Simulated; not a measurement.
# Si2Pt2LaRu5Sn, a composed functional: a self-consistent calculation at fixed positions

Program: an electronic-structure code (development build), plane waves with its own PAW datasets. The cell is a stack of two films. It was generated, and needn't be a real material.

## Input

Lengths are in Å, energies in eV and positions fractional. Keys for the starting density, mixing and convergence are left out.

```yaml
crystal:
  lattice:
    - [4.724228, 0.042973, -0.000391]
    - [2.207068, 8.101448, -0.066111]
    - [-0.000461, -0.046102, 5.538512]
  atoms:
    - { symbol: Si, position: [0.480834, 0.460972, 0.154599] }
    - { symbol: Si, position: [0.806322, 0.866101, 0.286459] }
    - { symbol: Pt, position: [0.941692, 0.583891, 0.29001] }
    - { symbol: Pt, position: [0.299638, 0.800731, 0.106943] }
    - { symbol: La, position: [0.126783, 0.195211, 0.192979] }
    - { symbol: Ru, position: [0.129756, 0.649254, 0.708683] }
    - { symbol: Ru, position: [0.103011, 0.362137, 0.688458] }
    - { symbol: Sn, position: [0.139559, 0.984002, 0.684092] }
    - { symbol: Ru, position: [0.641338, 0.588998, 0.751276] }
    - { symbol: Ru, position: [0.656064, 0.894308, 0.765334] }
    - { symbol: Ru, position: [0.682663, 0.258801, 0.722838] }
kpoints:
  mp_grid: { grid: [4, 3, 3], shift: [0.5, 0.0, 0.5] }
magnetization:
  spin_polarized: false
scf:
  occupations: { method: gaussian, width: 0.0192 }
  lower_state_search: "off"
hamiltonian:
  pseudopotentials: { kind: paw }
  xc:
    exchange: { pbe: { weight: 1.0, kappa: 1.018, mu: 0.2646 } }
    correlation: pbesol
basis:
  ecutwfc: 420
```

## Result

- Free energy: -68522.8316 eV per cell, -6229.3483 eV per atom (its zero depends on the PAW datasets)
- Energy extrapolated to zero smearing: -68522.8299 eV per cell
- Valence electrons: 149
- k-points at the start of the run: 18
- Spin: not polarised

Electrons near each atom are the smooth valence density's integral over a sphere (radii in Å: Si 1.40, Pt 1.40, La 1.40, Ru 1.40, Sn 1.40). The spheres may overlap, only waves up to 11 Å⁻¹ are summed, and the values aren't ionic charges.

| Atom | Electrons |
|---|---|
| Si 1 | 3.13 |
| Si 2 | 3.47 |
| Pt 3 | 17.11 |
| Pt 4 | 17.03 |
| La 5 | 8.24 |
| Ru 6 | 15.44 |
| Ru 7 | 15.35 |
| Sn 8 | 12.59 |
| Ru 9 | 15.37 |
| Ru 10 | 15.28 |
| Ru 11 | 15.10 |

Long-wave Fourier components of the smooth valence density, as its integral over the cell times exp(-iG·r), in electrons:

| h k l | d, Å | Re | Im |
|---|---|---|---|
| 0 1 0 | 8.080 | -14.4 | 21.3 |
| 0 0 1 | 5.538 | -2.34 | 40.4 |
| 0 1 -1 | 4.604 | 0.77 | 8.60 |
| 1 0 0 | 4.547 | 17.6 | -4.55 |
| 0 1 1 | 4.533 | 14.3 | 10.3 |
| 1 1 0 | 4.522 | -5.55 | -11.2 |
| 0 2 0 | 4.040 | -6.74 | 0.12 |
| 1 -1 0 | 3.570 | -17.6 | -2.82 |
| 1 2 0 | 3.534 | 11.9 | -5.81 |
| 1 0 1 | 3.522 | -25.4 | -13.5 |
| 1 1 -1 | 3.511 | 13.0 | -13.7 |
| 1 0 -1 | 3.507 | -0.62 | 2.72 |
| 1 1 1 | 3.494 | 5.43 | -1.22 |
| 0 2 -1 | 3.290 | 0.46 | 2.74 |

This state isn't known to be the ground state.
